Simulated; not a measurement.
# Ba2LuO6Re, PBE: a self-consistent calculation at fixed positions

Program: an electronic-structure code (development build), plane waves with its own PAW datasets. The cell is a known structure type with other elements put in, then strained and with its atoms displaced. It was generated, and needn't be a real material.

## Input

Lengths are in Å, energies in eV and positions fractional. Keys for the starting density, mixing and convergence are left out.

```yaml
crystal:
  lattice:
    - [-0.041394, 4.27054, 4.106102]
    - [3.950131, 0.041498, 4.02321]
    - [4.03725, 4.274766, -0.045621]
  atoms:
    - { symbol: Ba, position: [0.244027, 0.273754, 0.270417] }
    - { symbol: Ba, position: [0.684361, 0.756744, 0.767933] }
    - { symbol: Lu, position: [0.474574, 0.531488, 0.467592] }
    - { symbol: O, position: [0.74296, 0.255515, 0.179675] }
    - { symbol: O, position: [0.248678, 0.741251, 0.231529] }
    - { symbol: O, position: [0.211586, 0.799133, 0.699817] }
    - { symbol: O, position: [0.737073, 0.207555, 0.786151] }
    - { symbol: O, position: [0.230181, 0.25866, 0.79304] }
    - { symbol: O, position: [0.788289, 0.720896, 0.219791] }
    - { symbol: Re, position: [0.029038, 0.94513, 0.057709] }
kpoints:
  mp_grid: { grid: [4, 4, 4], shift: [0.0, 0.0, 0.5] }
magnetization:
  spin_polarized: false
scf:
  occupations: { method: fermi_dirac, width: 0.088 }
  lower_state_search: "off"
hamiltonian:
  pseudopotentials: { kind: paw }
  xc: pbe
basis:
  ecutwfc: 420
```

## Result

- Free energy: -40910.3065 eV per cell, -4091.0307 eV per atom (its zero depends on the PAW datasets)
- Energy extrapolated to zero smearing: -40910.2473 eV per cell
- Valence electrons: 96
- k-points at the start of the run: 32
- Spin: not polarised

Electrons near each atom are the smooth valence density's integral over a sphere (radii in Å: Ba 1.40, Lu 1.40, O 0.95, Re 1.40). The spheres may overlap, only waves up to 11 Å⁻¹ are summed, and the values aren't ionic charges.

| Atom | Electrons |
|---|---|
| Ba 1 | 7.47 |
| Ba 2 | 7.45 |
| Lu 3 | 23.61 |
| O 4 | 5.75 |
| O 5 | 6.06 |
| O 6 | 5.69 |
| O 7 | 5.57 |
| O 8 | 5.66 |
| O 9 | 5.75 |
| Re 10 | 14.77 |

Long-wave Fourier components of the smooth valence density, as the integral over the cell of the density times exp(-iG·r), in electrons:

| h k l | d, Å | Re | Im |
|---|---|---|---|
| 0 0 1 | 4.806 | -5.08 | -7.86 |
| 1 0 0 | 4.799 | -9.25 | -5.76 |
| 1 1 1 | 4.729 | -7.06 | -4.91 |
| 0 1 0 | 4.668 | -9.25 | 7.54 |
| 1 0 1 | 4.252 | 26.3 | 4.84 |
| 1 1 0 | 4.086 | 29.8 | 1.32 |
| 0 1 1 | 4.013 | 29.9 | 1.45 |
| 2 1 1 | 2.960 | 19.6 | 7.19 |
| 1 1 2 | 2.935 | 21.8 | -6.16 |
| 0 1 -1 | 2.933 | 18.5 | -8.83 |
| 1 0 -1 | 2.909 | 22.6 | 5.88 |
| 1 -1 0 | 2.902 | 20.1 | 1.31 |
| 1 2 1 | 2.818 | 21.5 | 0.95 |
| 1 0 2 | 2.550 | -8.12 | -13.8 |

This state isn't known to be the ground state.
